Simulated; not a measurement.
# Re2Se2, PBEsol: a self-consistent calculation at fixed positions

Program: an electronic-structure code (development build), plane waves with its own PAW datasets. The cell is a known structure type with other elements put in, at an estimated volume. It was generated, and needn't be a real material.

## Input

Lengths are in Å, energies in eV and positions fractional. Keys for the starting density, mixing and convergence are left out.

```yaml
crystal:
  lattice:
    - [1.88798442, 3.27008371, 0.0]
    - [-1.88798442, 3.27008371, 0.0]
    - [0.0, 0.0, 5.86798352]
  atoms:
    - { symbol: Re, position: [0.0, 0.0, 0.0], spin: 2, spin_axis: [1.0, 0.0, 0.0] }
    - { symbol: Re, position: [0.0, 0.0, 0.5], spin: 2, spin_axis: [-0.5, 0.86602, 0.0] }
    - { symbol: Se, position: [0.33333, 0.33334, 0.25] }
    - { symbol: Se, position: [0.66666, 0.66667, 0.75] }
kpoints:
  mp_grid: { grid: [6, 6, 3], shift: [0.0, 0.0, 0.5] }
magnetization:
  noncollinear: true
  spin_orbit: false
scf:
  occupations: { method: fermi_dirac }
hamiltonian:
  pseudopotentials: { kind: paw }
  xc: pbesol
basis:
  ecutwfc: 420
```

## Result

- Free energy: -32319.8724 eV per cell, -8079.9681 eV per atom (its zero depends on the PAW datasets)
- Energy extrapolated to zero smearing: -32319.8055 eV per cell
- Valence electrons: 62
- k-points at the start of the run: 14
- Spin: spinor wavefunctions, with every site's spin moment under 0.01 μB

Electrons near each atom are the smooth valence density's integral over a sphere (radii in Å: Re 1.40, Se 1.40). The spheres may overlap, only waves up to 11 Å⁻¹ are summed, and the values aren't ionic charges.

| Atom | Electrons |
|---|---|
| Re 1 | 13.66 |
| Re 2 | 13.66 |
| Se 3 | 15.34 |
| Se 4 | 15.34 |

Long-wave Fourier components of the smooth valence density, as its integral over the cell times exp(-iG·r), in electrons:

| h k l | d, Å | Re | Im |
|---|---|---|---|
| 0 1 0 | 3.270 | 6.51 | 0.00 |
| 1 1 0 | 3.270 | 6.51 | 0.00 |
| 1 0 0 | 3.270 | 6.51 | 0.00 |
| 0 0 2 | 2.934 | -5.18 | 0.00 |
| 0 1 1 | 2.857 | -18.1 | 0.00 |
| 0 1 -1 | 2.857 | 18.1 | 0.00 |
| 1 1 1 | 2.857 | 18.1 | 0.00 |
| 1 1 -1 | 2.857 | -18.1 | 0.00 |
| 1 0 1 | 2.857 | -18.1 | 0.00 |
| 1 0 -1 | 2.857 | 18.1 | 0.00 |
| 0 1 2 | 2.184 | 19.1 | 0.00 |
| 0 1 -2 | 2.184 | 19.1 | 0.00 |
| 1 1 2 | 2.184 | 19.1 | 0.00 |
| 1 1 -2 | 2.184 | 19.1 | 0.00 |

This state isn't known to be the ground state.
